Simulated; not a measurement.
# C3Al6As2, r2SCAN: a self-consistent calculation at fixed positions

Program: an electronic-structure code (development build), plane waves with its own PAW datasets. The cell is a known structure type with other elements put in, then strained and with its atoms displaced. It was generated, and needn't be a real material.

## Input

Lengths are in Å, energies in eV and positions fractional. Keys for the starting density, mixing and convergence are left out.

```yaml
crystal:
  lattice:
    - [1.866037, 2.914617, 0.025148]
    - [-1.699038, 2.8182, 0.019301]
    - [-0.031648, -1.805508, 14.578073]
  atoms:
    - { symbol: C, position: [0.043649, 0.017423, 0.008936] }
    - { symbol: Al, position: [0.785095, 0.783456, 0.438414] }
    - { symbol: Al, position: [0.1275, 0.225349, 0.561167] }
    - { symbol: Al, position: [0.669259, 0.699283, 0.073986] }
    - { symbol: Al, position: [0.314551, 0.369902, 0.928709] }
    - { symbol: C, position: [0.150647, 0.179072, 0.392197] }
    - { symbol: C, position: [0.872356, 0.841963, 0.594585] }
    - { symbol: Al, position: [0.161862, 0.068396, 0.254401] }
    - { symbol: Al, position: [0.853408, 0.902378, 0.734861] }
    - { symbol: As, position: [0.730925, 0.757657, 0.221464] }
    - { symbol: As, position: [0.231404, 0.294167, 0.775305] }
kpoints:
  mp_grid: { grid: [6, 6, 2], shift: [0.0, 0.0, 0.0] }
magnetization:
  spin_polarized: false
scf:
  occupations: { method: fermi_dirac }
  lower_state_search: "off"
hamiltonian:
  pseudopotentials: { kind: paw }
  xc: r2scan
basis:
  ecutwfc: 500
```

## Result

- Free energy: -13718.9204 eV per cell, -1247.1746 eV per atom (its zero depends on the PAW datasets)
- Energy extrapolated to zero smearing: -13718.9038 eV per cell
- Valence electrons: 60
- k-points at the start of the run: 40
- Spin: not polarised

Electrons near each atom are the smooth valence density's integral over a sphere (radii in Å: C 1.06, Al 1.40, As 1.40). The spheres may overlap, only waves up to 11 Å⁻¹ are summed, and the values aren't ionic charges.

| Atom | Electrons |
|---|---|
| C 1 | 3.75 |
| Al 2 | 2.61 |
| Al 3 | 2.81 |
| Al 4 | 2.52 |
| Al 5 | 2.27 |
| C 6 | 3.85 |
| C 7 | 3.99 |
| Al 8 | 3.84 |
| Al 9 | 3.57 |
| As 10 | 15.28 |
| As 11 | 15.17 |

Long-wave Fourier components of the smooth valence density, as its integral over the cell times exp(-iG·r), in electrons:

| h k l | d, Å | Re | Im |
|---|---|---|---|
| 0 0 1 | 14.592 | 1.98 | -0.51 |
| 0 0 2 | 7.296 | -18.8 | -1.12 |
| 0 0 3 | 4.864 | -6.85 | -0.62 |
| 0 0 4 | 3.648 | 17.1 | -0.53 |
| 1 0 0 | 3.097 | 6.60 | -0.86 |
| 1 0 -1 | 3.068 | -19.0 | -3.17 |
| 1 0 1 | 2.993 | 16.5 | 1.97 |
| 0 1 0 | 2.945 | 3.12 | 0.20 |
| 0 1 -1 | 2.922 | -17.4 | 3.47 |
| 0 0 5 | 2.918 | 21.9 | 1.14 |
| 1 0 -2 | 2.915 | -7.55 | -0.43 |
| 1 1 -1 | 2.854 | 6.26 | -1.42 |
| 0 1 1 | 2.853 | 16.4 | -3.24 |
| 1 1 0 | 2.844 | -19.9 | 0.18 |

This state isn't known to be the ground state.
